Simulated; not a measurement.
# Cd2Au2S4Cs2, PBEsol: a self-consistent calculation at fixed positions

Program: an electronic-structure code (development build), plane waves with its own PAW datasets. The cell is strained, with displaced atoms. It was generated, and needn't be a real material.

## Input

Lengths are in Å, energies in eV and positions fractional. Keys for the starting density, mixing and convergence are left out.

```yaml
crystal:
  lattice:
    - [6.987651, 0.00693, -0.090369]
    - [3.486428, -7.248089, -0.151752]
    - [0.082868, -0.091546, -6.104349]
  atoms:
    - { symbol: Cd, position: [0.747252, 0.995871, 0.489764] }
    - { symbol: Cd, position: [0.222127, 0.98504, 0.530852] }
    - { symbol: Au, position: [0.469936, 0.990535, 0.01826] }
    - { symbol: Au, position: [0.986318, 0.999555, 0.987416] }
    - { symbol: S, position: [0.635248, 0.776229, 0.732699] }
    - { symbol: S, position: [0.899298, 0.215039, 0.731986] }
    - { symbol: S, position: [0.372023, 0.21833, 0.283657] }
    - { symbol: S, position: [0.108166, 0.79416, 0.275805] }
    - { symbol: Cs, position: [0.233084, 0.52264, 0.779542] }
    - { symbol: Cs, position: [0.759449, 0.472694, 0.237748] }
kpoints:
  mp_grid: { grid: [3, 3, 3], shift: [0.5, 0.5, 0.5] }
magnetization:
  spin_polarized: false
scf:
  occupations: { method: fermi_dirac, width: 0.0489 }
  lower_state_search: "off"
hamiltonian:
  pseudopotentials: { kind: paw }
  xc: pbesol
basis:
  ecutwfc: 420
```

## Result

- Free energy: -57099.7131 eV per cell, -5709.9713 eV per atom (its zero depends on the PAW datasets)
- Energy extrapolated to zero smearing: -57099.7131 eV per cell
- Valence electrons: 120
- k-points at the start of the run: 14
- Spin: not polarised

Electrons near each atom are the smooth valence density's integral over a sphere (radii in Å: Cd 1.40, Au 1.40, S 1.32, Cs 1.40). The spheres may overlap, only waves up to 11 Å⁻¹ are summed, and the values aren't ionic charges.

| Atom | Electrons |
|---|---|
| Cd 1 | 18.59 |
| Cd 2 | 18.63 |
| Au 3 | 17.84 |
| Au 4 | 18.08 |
| S 5 | 5.23 |
| S 6 | 5.46 |
| S 7 | 5.24 |
| S 8 | 5.36 |
| Cs 9 | 6.67 |
| Cs 10 | 6.67 |

Long-wave Fourier components of the smooth valence density, as its integral over the cell times exp(-iG·r), in electrons:

| h k l | d, Å | Re | Im |
|---|---|---|---|
| 0 1 0 | 7.249 | 61.8 | 3.02 |
| 1 0 0 | 6.300 | 5.28 | -1.45 |
| 1 1 0 | 6.287 | 4.73 | -2.35 |
| 0 0 1 | 6.101 | -3.20 | 1.71 |
| 0 1 1 | 4.738 | -6.14 | 0.57 |
| 0 1 -1 | 4.601 | -2.21 | -1.96 |
| 1 1 1 | 4.461 | 0.02 | 0.08 |
| 1 0 1 | 4.407 | 0.59 | 1.78 |
| 1 0 -1 | 4.359 | -4.86 | -6.02 |
| 1 1 -1 | 4.300 | -5.70 | -5.86 |
| 1 -1 0 | 3.979 | 0.83 | -0.82 |
| 1 2 0 | 3.970 | 2.71 | -1.85 |
| 0 2 0 | 3.625 | 51.7 | 5.60 |
| 2 1 0 | 3.493 | 17.6 | 0.46 |

This state isn't known to be the ground state.
